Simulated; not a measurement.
# Cu4Ni4Br2H2Ca2, BLYP: a self-consistent calculation at fixed positions

Program: an electronic-structure code (development build), plane waves with its own PAW datasets. The cell is a stack of two films. It was generated, and needn't be a real material.

## Input

Lengths are in Å, energies in eV and positions fractional. Keys for the starting density, mixing and convergence are left out.

```yaml
crystal:
  lattice:
    - [3.418878, 0.083365, 0.045837]
    - [-0.083365, -3.428813, -0.006376]
    - [0.245363, 0.034131, 17.731952]
  atoms:
    - { symbol: Cu, position: [0.007648, 0.373564, 0.025444] }
    - { symbol: Cu, position: [0.025524, 0.401609, 0.131408] }
    - { symbol: Cu, position: [0.020477, 0.367977, 0.247014] }
    - { symbol: Cu, position: [0.039936, 0.377524, 0.357319] }
    - { symbol: Ni, position: [0.519783, 0.86889, 0.080085] }
    - { symbol: Ni, position: [0.521756, 0.877247, 0.19718] }
    - { symbol: Ni, position: [0.519582, 0.866972, 0.300372] }
    - { symbol: Ni, position: [0.513364, 0.887289, 0.412206] }
    - { symbol: Br, position: [0.74469, 0.348149, 0.843185] }
    - { symbol: Br, position: [0.226454, 0.829698, 0.688603] }
    - { symbol: H, position: [0.722769, 0.862412, 0.507221] }
    - { symbol: H, position: [0.215182, 0.324657, 0.50479] }
    - { symbol: Ca, position: [0.726721, 0.332044, 0.607138] }
    - { symbol: Ca, position: [0.233089, 0.843076, 0.929503] }
kpoints:
  mp_grid: { grid: [5, 5, 1], shift: [0.0, 0.0, 0.5] }
magnetization:
  spin_polarized: false
scf:
  occupations: { method: gaussian, width: 0.0111 }
  lower_state_search: "off"
hamiltonian:
  pseudopotentials: { kind: paw }
  xc: blyp
basis:
  ecutwfc: 420
```

## Result

- Free energy: -59191.9982 eV per cell, -4227.9999 eV per atom (its zero depends on the PAW datasets)
- Energy extrapolated to zero smearing: -59191.9975 eV per cell
- Valence electrons: 184
- k-points at the start of the run: 13
- Spin: not polarised

Electrons near each atom are the smooth valence density's integral over a sphere (radii in Å: Cu 1.40, Ni 1.38, Br 1.40, H 0.66, Ca 1.40). The spheres may overlap, only waves up to 11 Å⁻¹ are summed, and the values aren't ionic charges.

| Atom | Electrons |
|---|---|
| Cu 1 | 19.30 |
| Cu 2 | 19.59 |
| Cu 3 | 19.46 |
| Cu 4 | 18.99 |
| Ni 5 | 17.85 |
| Ni 6 | 18.67 |
| Ni 7 | 18.85 |
| Ni 8 | 17.70 |
| Br 9 | 6.21 |
| Br 10 | 6.24 |
| H 11 | 0.62 |
| H 12 | 0.56 |
| Ca 13 | 8.53 |
| Ca 14 | 8.73 |

Long-wave Fourier components of the smooth valence density, as its integral over the cell times exp(-iG·r), in electrons:

| h k l | d, Å | Re | Im |
|---|---|---|---|
| 0 0 1 | 17.727 | 21.0 | -79.8 |
| 0 0 2 | 8.864 | -14.2 | -7.01 |
| 0 0 3 | 5.909 | 21.8 | -9.15 |
| 0 0 4 | 4.432 | -18.3 | -9.56 |
| 0 0 5 | 3.545 | 6.99 | -12.0 |
| 0 1 0 | 3.426 | -3.83 | -1.31 |
| 1 0 0 | 3.415 | 3.63 | -2.31 |
| 1 0 1 | 3.370 | 14.1 | -5.39 |
| 0 1 -1 | 3.365 | -11.5 | -2.91 |
| 0 1 1 | 3.362 | -6.88 | -2.95 |
| 1 0 -1 | 3.337 | 19.5 | -7.57 |
| 1 0 2 | 3.216 | 9.87 | -5.90 |
| 0 1 -2 | 3.198 | 5.27 | -10.4 |
| 0 1 2 | 3.192 | -7.12 | 6.98 |

This state isn't known to be the ground state.
